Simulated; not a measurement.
# BiCs2F6Ag, r2SCAN: a self-consistent calculation at fixed positions

Program: an electronic-structure code (development build), plane waves with its own PAW datasets. The cell is a known structure type with other elements put in, at an estimated volume. It was generated, and needn't be a real material.

## Input

Lengths are in Å, energies in eV and positions fractional. Keys for the starting density, mixing and convergence are left out.

```yaml
crystal:
  lattice:
    - [0.0, 4.739973, 4.739973]
    - [4.739973, 0.0, 4.739973]
    - [4.739973, 4.739973, 0.0]
  atoms:
    - { symbol: Bi, position: [0.5, 0.5, 0.5] }
    - { symbol: Cs, position: [0.25, 0.25, 0.25] }
    - { symbol: Cs, position: [0.75, 0.75, 0.75] }
    - { symbol: F, position: [0.77, 0.23, 0.23] }
    - { symbol: F, position: [0.23, 0.77, 0.23] }
    - { symbol: F, position: [0.23, 0.77, 0.77] }
    - { symbol: F, position: [0.77, 0.23, 0.77] }
    - { symbol: F, position: [0.23, 0.23, 0.77] }
    - { symbol: F, position: [0.77, 0.77, 0.23] }
    - { symbol: Ag, position: [0.0, 0.0, 0.0] }
kpoints:
  mp_grid: { grid: [4, 4, 4], shift: [0.0, 0.0, 0.0] }
magnetization:
  spin_polarized: false
scf:
  occupations: { method: gaussian, width: 0.188 }
  lower_state_search: "off"
hamiltonian:
  pseudopotentials: { kind: paw }
  xc: r2scan
basis:
  ecutwfc: 500
```

## Result

- Free energy: -36250.2748 eV per cell, -3625.0275 eV per atom (its zero depends on the PAW datasets)
- Energy extrapolated to zero smearing: -36250.2748 eV per cell
- Valence electrons: 94
- k-points at the start of the run: 8
- Spin: not polarised

Electrons near each atom are the smooth valence density's integral over a sphere (radii in Å: Bi 1.40, Cs 1.40, F 0.96, Ag 1.40). The spheres may overlap, only waves up to 11 Å⁻¹ are summed, and the values aren't ionic charges.

| Atom | Electrons |
|---|---|
| Bi 1 | 12.34 |
| Cs 2 | 6.67 |
| Cs 3 | 6.67 |
| F 4 | 6.67 |
| F 5 | 6.67 |
| F 6 | 6.67 |
| F 7 | 6.67 |
| F 8 | 6.67 |
| F 9 | 6.67 |
| Ag 10 | 18.10 |

Long-wave Fourier components of the smooth valence density, as its integral over the cell times exp(-iG·r), in electrons:

| h k l | d, Å | Re | Im |
|---|---|---|---|
| 0 0 1 | 5.473 | 9.86 | 0.00 |
| 0 1 0 | 5.473 | 9.86 | 0.00 |
| 1 0 0 | 5.473 | 9.86 | 0.00 |
| 1 1 1 | 5.473 | 9.86 | 0.00 |
| 0 1 1 | 4.740 | 29.1 | 0.00 |
| 1 0 1 | 4.740 | 29.1 | 0.00 |
| 1 1 0 | 4.740 | 29.1 | 0.00 |
| 0 1 -1 | 3.352 | 18.5 | 0.00 |
| 1 0 -1 | 3.352 | 18.5 | 0.00 |
| 1 1 2 | 3.352 | 18.5 | 0.00 |
| 1 2 1 | 3.352 | 18.5 | 0.00 |
| 1 -1 0 | 3.352 | 18.5 | 0.00 |
| 2 1 1 | 3.352 | 18.5 | 0.00 |
| 0 1 2 | 2.858 | 3.52 | 0.00 |

This state isn't known to be the ground state.
